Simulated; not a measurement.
# Ho2O2Br2, r2SCAN0: a self-consistent calculation at fixed positions

Program: an electronic-structure code (development build), plane waves with its own PAW datasets. The cell is a known structure type with other elements put in, at an estimated volume. It was generated, and needn't be a real material.

## Input

Lengths are in Å, energies in eV and positions fractional. Keys for the starting density, mixing and convergence are left out.

```yaml
crystal:
  lattice:
    - [4.041553, 0.0, 0.0]
    - [0.0, 4.041553, 0.0]
    - [0.0, 0.0, 6.853925]
  atoms:
    - { symbol: Ho, position: [0.0, 0.5, 0.17] }
    - { symbol: Ho, position: [0.5, 0.0, 0.83] }
    - { symbol: O, position: [0.0, 0.0, 0.0] }
    - { symbol: O, position: [0.5, 0.5, 0.0] }
    - { symbol: Br, position: [0.0, 0.5, 0.63] }
    - { symbol: Br, position: [0.5, 0.0, 0.37] }
kpoints:
  mp_grid: { grid: [3, 3, 2], shift: [0, 0, 0] }
magnetization:
  spin_polarized: false
scf:
  occupations: { method: fermi_dirac }
hamiltonian:
  pseudopotentials: { kind: paw }
  xc: r2scan0
basis:
  ecutwfc: 500
```

## Result

The hybrid ran on the mesh above. Its free energy and density were then corrected to a 5×5×3 mesh, by adding the change that an r2SCAN run showed between the two meshes.

- Free energy: -29379.3761 eV per cell, -4896.5627 eV per atom (its zero depends on the PAW datasets)
- Valence electrons: 68
- Spin: not polarised

Electrons near each atom are the smooth valence density's integral over a sphere (radii in Å: Ho 1.40, O 0.95, Br 1.40). The spheres may overlap, only waves up to 11 Å⁻¹ are summed, and the values aren't ionic charges.

| Atom | Electrons |
|---|---|
| Ho 1 | 18.66 |
| Ho 2 | 18.66 |
| O 3 | 5.75 |
| O 4 | 5.75 |
| Br 5 | 6.21 |
| Br 6 | 6.21 |

Long-wave Fourier components of the smooth valence density, as its integral over the cell times exp(-iG·r), in electrons:

| h k l | d, Å | Re | Im |
|---|---|---|---|
| 0 0 1 | 6.854 | 21.6 | 0.00 |
| 0 1 1 | 3.481 | 0.01 | 20.3 |
| 0 1 -1 | 3.481 | 0.01 | -20.3 |
| 1 0 1 | 3.481 | 0.01 | -20.3 |
| 1 0 -1 | 3.481 | 0.01 | 20.3 |
| 0 0 2 | 3.427 | -5.99 | 0.00 |
| 1 1 0 | 2.858 | -22.2 | -0.01 |
| 1 -1 0 | 2.858 | -22.2 | 0.00 |
| 1 1 1 | 2.638 | -0.33 | -0.02 |
| 1 1 -1 | 2.638 | -0.33 | -0.02 |
| 1 -1 1 | 2.638 | -0.32 | 0.00 |
| 1 -1 -1 | 2.638 | -0.33 | 0.00 |
| 0 1 2 | 2.614 | -0.02 | 24.7 |
| 0 1 -2 | 2.614 | 0.01 | -24.8 |

This state isn't known to be the ground state.
